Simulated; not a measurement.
# Au3Y, a composed functional: a self-consistent calculation at fixed positions

Program: an electronic-structure code (development build), plane waves with its own PAW datasets. The cell is a known structure type with other elements put in, at an estimated volume. It was generated, and needn't be a real material.

## Input

Lengths are in Å, energies in eV and positions fractional. Keys for the starting density, mixing and convergence are left out.

```yaml
crystal:
  lattice:
    - [4.305494, 0.0, 0.0]
    - [0.0, 4.305494, 0.0]
    - [0.0, 0.0, 4.305494]
  atoms:
    - { symbol: Au, position: [0.0, 0.5, 0.5] }
    - { symbol: Au, position: [0.5, 0.0, 0.5] }
    - { symbol: Au, position: [0.5, 0.5, 0.0] }
    - { symbol: "Y", position: [0.0, 0.0, 0.0] }
kpoints:
  mp_grid: { grid: [4, 4, 4], shift: [0.5, 0.5, 0.5] }
magnetization:
  spin_polarized: false
scf:
  occupations: { method: fermi_dirac }
  lower_state_search: "off"
hamiltonian:
  pseudopotentials: { kind: paw }
  xc: { exchange: rpw86, correlation: pbe }
basis:
  ecutwfc: 420
```

## Result

- Free energy: -43575.9995 eV per cell, -10893.9999 eV per atom (its zero depends on the PAW datasets)
- Energy extrapolated to zero smearing: -43575.9288 eV per cell
- Valence electrons: 68
- k-points at the start of the run: 4
- Spin: not polarised

Electrons near each atom are the smooth valence density's integral over a sphere (radii in Å: Au 1.40, Y 1.40). The spheres may overlap, only waves up to 11 Å⁻¹ are summed, and the values aren't ionic charges.

| Atom | Electrons |
|---|---|
| Au 1 | 17.86 |
| Au 2 | 17.86 |
| Au 3 | 17.86 |
| Y 4 | 8.88 |

Long-wave Fourier components of the smooth valence density, as the integral over the cell of the density times exp(-iG·r), in electrons:

| h k l | d, Å | Re | Im |
|---|---|---|---|
| 0 0 1 | 4.306 | -7.63 | 0.00 |
| 0 1 0 | 4.306 | -7.63 | 0.00 |
| 1 0 0 | 4.306 | -7.63 | 0.00 |
| 0 1 1 | 3.044 | -6.56 | 0.00 |
| 0 1 -1 | 3.044 | -6.56 | 0.00 |
| 1 0 1 | 3.044 | -6.56 | 0.00 |
| 1 0 -1 | 3.044 | -6.56 | 0.00 |
| 1 1 0 | 3.044 | -6.56 | 0.00 |
| 1 -1 0 | 3.044 | -6.56 | 0.00 |
| 1 1 1 | 2.486 | 32.9 | 0.00 |
| 1 1 -1 | 2.486 | 32.9 | 0.00 |
| 1 -1 1 | 2.486 | 32.9 | 0.00 |
| 1 -1 -1 | 2.486 | 32.9 | 0.00 |
| 0 0 2 | 2.153 | 27.0 | 0.00 |

This state isn't known to be the ground state.
